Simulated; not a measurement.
# IrScBa2O6, PBE: a self-consistent calculation at fixed positions

Program: an electronic-structure code (development build), plane waves with its own PAW datasets. The cell is a known structure type with other elements put in, at an estimated volume. It was generated, and needn't be a real material.

## Input

Lengths are in Å, energies in eV and positions fractional. Keys for the starting density, mixing and convergence are left out.

```yaml
crystal:
  lattice:
    - [0.0, 4.13289072, 4.13289072]
    - [4.13289072, 0.0, 4.13289072]
    - [4.13289072, 4.13289072, 0.0]
  atoms:
    - { symbol: Ir, position: [0.0, 0.0, 0.0], spin: 1.0 }
    - { symbol: Sc, position: [0.5, 0.5, 0.5] }
    - { symbol: Ba, position: [0.25, 0.25, 0.25] }
    - { symbol: Ba, position: [0.75, 0.75, 0.75] }
    - { symbol: O, position: [0.756479078, 0.243520922, 0.243520922] }
    - { symbol: O, position: [0.243520922, 0.756479078, 0.756479078] }
    - { symbol: O, position: [0.243520922, 0.756479078, 0.243520922] }
    - { symbol: O, position: [0.756479078, 0.243520922, 0.756479078] }
    - { symbol: O, position: [0.243520922, 0.243520922, 0.756479078] }
    - { symbol: O, position: [0.756479078, 0.756479078, 0.243520922] }
kpoints:
  mp_grid: { grid: [4, 4, 4], shift: [0.0, 0.0, 0.0] }
magnetization:
  spin_polarized: true
scf:
  occupations: { method: gaussian, width: 0.0281 }
hamiltonian:
  pseudopotentials: { kind: paw }
  xc: pbe
basis:
  ecutwfc: 420
```

## Result

- Free energy: -29383.7900 eV per cell, -2938.3790 eV per atom (its zero depends on the PAW datasets)
- Energy extrapolated to zero smearing: -29383.7896 eV per cell
- Valence electrons: 84
- k-points at the start of the run: 8
- Spin: collinear
- Total spin moment of the cell: about 2.0 μB

Electrons near each atom are the smooth valence density's integral over a sphere (radii in Å: Ir 1.40, Sc 1.40, Ba 1.40, O 0.95). The spheres may overlap, only waves up to 11 Å⁻¹ are summed, and the values aren't ionic charges. The spin moments are the program's own, from other spheres that don't overlap.

| Atom | Electrons | Spin moment, μB |
|---|---|---|
| Ir 1 | 16.32 | 0.81 |
| Sc 2 | 9.98 | -0.02 |
| Ba 3 | 7.38 | 0.01 |
| Ba 4 | 7.38 | 0.01 |
| O 5 | 5.66 | 0.13 |
| O 6 | 5.66 | 0.13 |
| O 7 | 5.66 | 0.13 |
| O 8 | 5.66 | 0.13 |
| O 9 | 5.66 | 0.13 |
| O 10 | 5.66 | 0.13 |

Long-wave Fourier components of the smooth valence density, as its integral over the cell times exp(-iG·r), in electrons:

| h k l | d, Å | Re | Im |
|---|---|---|---|
| 0 0 1 | 4.772 | 6.15 | 0.00 |
| 0 1 0 | 4.772 | 6.15 | 0.00 |
| 1 0 0 | 4.772 | 6.15 | 0.00 |
| 1 1 1 | 4.772 | 6.15 | 0.00 |
| 0 1 1 | 4.133 | 19.7 | 0.00 |
| 1 0 1 | 4.133 | 19.7 | 0.00 |
| 1 1 0 | 4.133 | 19.7 | 0.00 |
| 0 1 -1 | 2.922 | 13.3 | 0.00 |
| 1 0 -1 | 2.922 | 13.3 | 0.00 |
| 1 1 2 | 2.922 | 13.3 | 0.00 |
| 1 -1 0 | 2.922 | 13.3 | 0.00 |
| 1 2 1 | 2.922 | 13.3 | 0.00 |
| 2 1 1 | 2.922 | 13.3 | 0.00 |
| 0 1 2 | 2.492 | 2.33 | 0.00 |

This state isn't known to be the ground state.
